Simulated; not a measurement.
# FeAl17N18, r2SCAN: a self-consistent calculation at fixed positions

Program: an electronic-structure code (development build), plane waves with its own PAW datasets. The cell is a crystal's, with a point defect. It was generated, and needn't be a real material.

## Input

Lengths are in Å, energies in eV and positions fractional. Keys for the starting density, mixing and convergence are left out.

```yaml
crystal:
  lattice:
    - [9.37095032, 0.0, 0.0]
    - [-4.68547516, 8.11548103, 0.0]
    - [0.0, 0.0, 5.04469492]
  atoms:
    - { symbol: Fe, position: [0.111111111, 0.888888889, 0.0], spin: -2.62 }
    - { symbol: Al, position: [0.111111111, 0.222222222, 0.0] }
    - { symbol: Al, position: [0.111111111, 0.555555556, 0.0] }
    - { symbol: Al, position: [0.444444444, 0.888888889, 0.0] }
    - { symbol: Al, position: [0.444444444, 0.222222222, 0.0] }
    - { symbol: Al, position: [0.444444444, 0.555555556, 0.0] }
    - { symbol: Al, position: [0.777777778, 0.888888889, 0.0] }
    - { symbol: Al, position: [0.777777778, 0.222222222, 0.0] }
    - { symbol: Al, position: [0.777777778, 0.555555556, 0.0] }
    - { symbol: Al, position: [0.222222222, 0.777777778, 0.5] }
    - { symbol: Al, position: [0.222222222, 0.111111111, 0.5] }
    - { symbol: Al, position: [0.222222222, 0.444444444, 0.5] }
    - { symbol: Al, position: [0.555555556, 0.777777778, 0.5] }
    - { symbol: Al, position: [0.555555556, 0.111111111, 0.5] }
    - { symbol: Al, position: [0.555555556, 0.444444444, 0.5] }
    - { symbol: Al, position: [0.888888889, 0.777777778, 0.5] }
    - { symbol: Al, position: [0.888888889, 0.111111111, 0.5] }
    - { symbol: Al, position: [0.888888889, 0.444444444, 0.5] }
    - { symbol: "N", position: [0.111111111, 0.888888889, 0.395668383] }
    - { symbol: "N", position: [0.111111111, 0.222222222, 0.379] }
    - { symbol: "N", position: [0.111111111, 0.555555556, 0.379] }
    - { symbol: "N", position: [0.444444444, 0.888888889, 0.379] }
    - { symbol: "N", position: [0.444444444, 0.222222222, 0.379] }
    - { symbol: "N", position: [0.444444444, 0.555555556, 0.379] }
    - { symbol: "N", position: [0.777777778, 0.888888889, 0.379] }
    - { symbol: "N", position: [0.777777778, 0.222222222, 0.379] }
    - { symbol: "N", position: [0.777777778, 0.555555556, 0.379] }
    - { symbol: "N", position: [0.227129404, 0.772870596, 0.873656079] }
    - { symbol: "N", position: [0.227129404, 0.120925475, 0.873656079] }
    - { symbol: "N", position: [0.222222222, 0.444444444, 0.879] }
    - { symbol: "N", position: [0.555555556, 0.777777778, 0.879] }
    - { symbol: "N", position: [0.555555556, 0.111111111, 0.879] }
    - { symbol: "N", position: [0.555555556, 0.444444444, 0.879] }
    - { symbol: "N", position: [0.879074525, 0.772870596, 0.873656079] }
    - { symbol: "N", position: [0.888888889, 0.111111111, 0.879] }
    - { symbol: "N", position: [0.888888889, 0.444444444, 0.879] }
kpoints:
  mp_grid: { grid: [3, 3, 4], shift: [0.0, 0.0, 0.5] }
magnetization:
  spin_polarized: true
scf:
  occupations: { method: fermi_dirac }
  lower_state_search: "off"
hamiltonian:
  pseudopotentials: { kind: paw }
  xc: r2scan
basis:
  ecutwfc: 500
total_charge: 1
```

## Result

- Free energy: -20661.6921 eV per cell, -573.9359 eV per atom (its zero depends on the PAW datasets)
- Valence electrons: 156
- Spin: collinear
- Total spin moment of the cell: about -4.1 μB

Electrons near each atom are the smooth valence density's integral over a sphere (radii in Å: Fe 1.40, Al 1.40, N 1.02). The spheres may overlap, only waves up to 11 Å⁻¹ are summed, and the values aren't ionic charges. The spin moments are the program's own, from other spheres that don't overlap.

| Atom | Electrons | Spin moment, μB |
|---|---|---|
| Fe 1 | 15.80 | -3.42 |
| Al 2 | 3.35 | 0.00 |
| Al 3 | 3.35 | 0.00 |
| Al 4 | 3.35 | 0.00 |
| Al 5 | 3.35 | 0.00 |
| Al 6 | 3.31 | 0.00 |
| Al 7 | 3.35 | 0.00 |
| Al 8 | 3.30 | 0.00 |
| Al 9 | 3.35 | 0.00 |
| Al 10 | 3.39 | 0.00 |
| Al 11 | 3.39 | 0.00 |
| Al 12 | 3.30 | 0.00 |
| Al 13 | 3.30 | 0.00 |
| Al 14 | 3.31 | 0.00 |
| Al 15 | 3.30 | 0.00 |
| Al 16 | 3.39 | 0.00 |
| Al 17 | 3.31 | 0.00 |
| Al 18 | 3.31 | 0.00 |
| N 19 | 5.13 | -0.07 |
| N 20 | 5.17 | 0.01 |
| N 21 | 5.17 | 0.01 |
| N 22 | 5.17 | 0.01 |
| N 23 | 5.17 | 0.01 |
| N 24 | 5.18 | 0.00 |
| N 25 | 5.17 | 0.01 |
| N 26 | 5.18 | 0.01 |
| N 27 | 5.17 | 0.01 |
| N 28 | 5.13 | -0.08 |
| N 29 | 5.13 | -0.08 |
| N 30 | 5.17 | 0.02 |
| N 31 | 5.17 | 0.02 |
| N 32 | 5.17 | 0.01 |
| N 33 | 5.17 | 0.02 |
| N 34 | 5.13 | -0.08 |
| N 35 | 5.17 | 0.01 |
| N 36 | 5.17 | 0.01 |

Long-wave Fourier components of the smooth valence density, as its integral over the cell times exp(-iG·r), in electrons:

| h k l | d, Å | Re | Im |
|---|---|---|---|
| 0 1 0 | 8.116 | 9.13 | 7.88 |
| 1 0 0 | 8.116 | 9.13 | -7.88 |
| 1 -1 0 | 8.116 | 2.26 | -11.9 |
| 0 0 1 | 5.045 | 11.4 | 0.59 |
| 1 1 0 | 4.686 | 11.3 | 0.00 |
| 1 -2 0 | 4.686 | -5.64 | -9.77 |
| 2 -1 0 | 4.686 | -5.64 | -9.77 |
| 0 1 1 | 4.284 | 8.20 | 7.21 |
| 0 1 -1 | 4.284 | 8.64 | 7.09 |
| 1 0 1 | 4.284 | 8.64 | -7.09 |
| 1 0 -1 | 4.284 | 8.20 | -7.21 |
| 1 -1 1 | 4.284 | 2.14 | -10.7 |
| 1 -1 -1 | 4.284 | 1.82 | -11.0 |
| 0 2 0 | 4.058 | 1.45 | 10.9 |

This state isn't known to be the ground state.
